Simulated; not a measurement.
# Pb2W2Br8, a composed functional: a self-consistent calculation at fixed positions

Program: an electronic-structure code (development build), plane waves with its own PAW datasets. The cell is a known structure type with other elements put in, at an estimated volume. It was generated, and needn't be a real material.

## Input

Lengths are in Å, energies in eV and positions fractional. Keys for the starting density, mixing and convergence are left out.

```yaml
crystal:
  lattice:
    - [0.0, 7.19536663, 0.0]
    - [7.19536663, 0.0, 0.0]
    - [3.59768281, 3.59768281, -7.93453026]
  atoms:
    - { symbol: Pb, position: [0.875, 0.625, 0.75] }
    - { symbol: Pb, position: [0.125, 0.375, 0.25] }
    - { symbol: W, position: [0.375, 0.125, 0.75] }
    - { symbol: W, position: [0.625, 0.875, 0.25] }
    - { symbol: Br, position: [0.1552, 0.2747, 0.914] }
    - { symbol: Br, position: [0.7747, 0.9308, 0.414] }
    - { symbol: Br, position: [0.4308, 0.8113, 0.914] }
    - { symbol: Br, position: [0.3113, 0.6552, 0.414] }
    - { symbol: Br, position: [0.8448, 0.7253, 0.086] }
    - { symbol: Br, position: [0.2253, 0.0692, 0.586] }
    - { symbol: Br, position: [0.5692, 0.1887, 0.086] }
    - { symbol: Br, position: [0.6887, 0.3448, 0.586] }
kpoints:
  mp_grid: { grid: [3, 3, 3], shift: [0.0, 0.0, 0.0] }
magnetization:
  spin_polarized: false
scf:
  occupations: { method: fermi_dirac, width: 0.036 }
  lower_state_search: "off"
hamiltonian:
  pseudopotentials: { kind: paw }
  xc: { exchange: pbe, correlation: pbe }
basis:
  ecutwfc: 420
```

## Result

- Free energy: -66847.0746 eV per cell, -5570.5895 eV per atom (its zero depends on the PAW datasets)
- Energy extrapolated to zero smearing: -66847.0455 eV per cell
- Valence electrons: 112
- k-points at the start of the run: 6
- Spin: not polarised

Electrons near each atom are the smooth valence density's integral over a sphere (radii in Å: Pb 1.40, W 1.40, Br 1.40). The spheres may overlap, only waves up to 11 Å⁻¹ are summed, and the values aren't ionic charges.

| Atom | Electrons |
|---|---|
| Pb 1 | 11.80 |
| Pb 2 | 11.80 |
| W 3 | 12.73 |
| W 4 | 12.73 |
| Br 5 | 6.19 |
| Br 6 | 6.19 |
| Br 7 | 6.19 |
| Br 8 | 6.19 |
| Br 9 | 6.19 |
| Br 10 | 6.19 |
| Br 11 | 6.19 |
| Br 12 | 6.19 |

Long-wave Fourier components of the smooth valence density, as its integral over the cell times exp(-iG·r), in electrons:

| h k l | d, Å | Re | Im |
|---|---|---|---|
| 0 1 0 | 6.553 | 6.71 | 0.00 |
| 1 0 0 | 6.553 | -6.71 | 0.00 |
| 0 1 1 | 6.553 | 6.71 | 0.00 |
| 1 0 1 | 6.553 | 6.71 | 0.00 |
| 1 1 0 | 4.283 | -40.8 | 0.00 |
| 1 -1 1 | 4.283 | 40.8 | 0.00 |
| 1 -1 -1 | 4.283 | -40.8 | 0.00 |
| 1 1 2 | 4.283 | 40.8 | 0.00 |
| 0 1 -1 | 4.262 | -7.02 | 0.00 |
| 1 0 -1 | 4.262 | -7.02 | 0.00 |
| 0 1 2 | 4.262 | -7.02 | 0.00 |
| 1 0 2 | 4.262 | 7.02 | 0.00 |
| 0 0 2 | 3.967 | -21.9 | 0.00 |
| 0 2 1 | 3.598 | 18.1 | 0.00 |

This state isn't known to be the ground state.
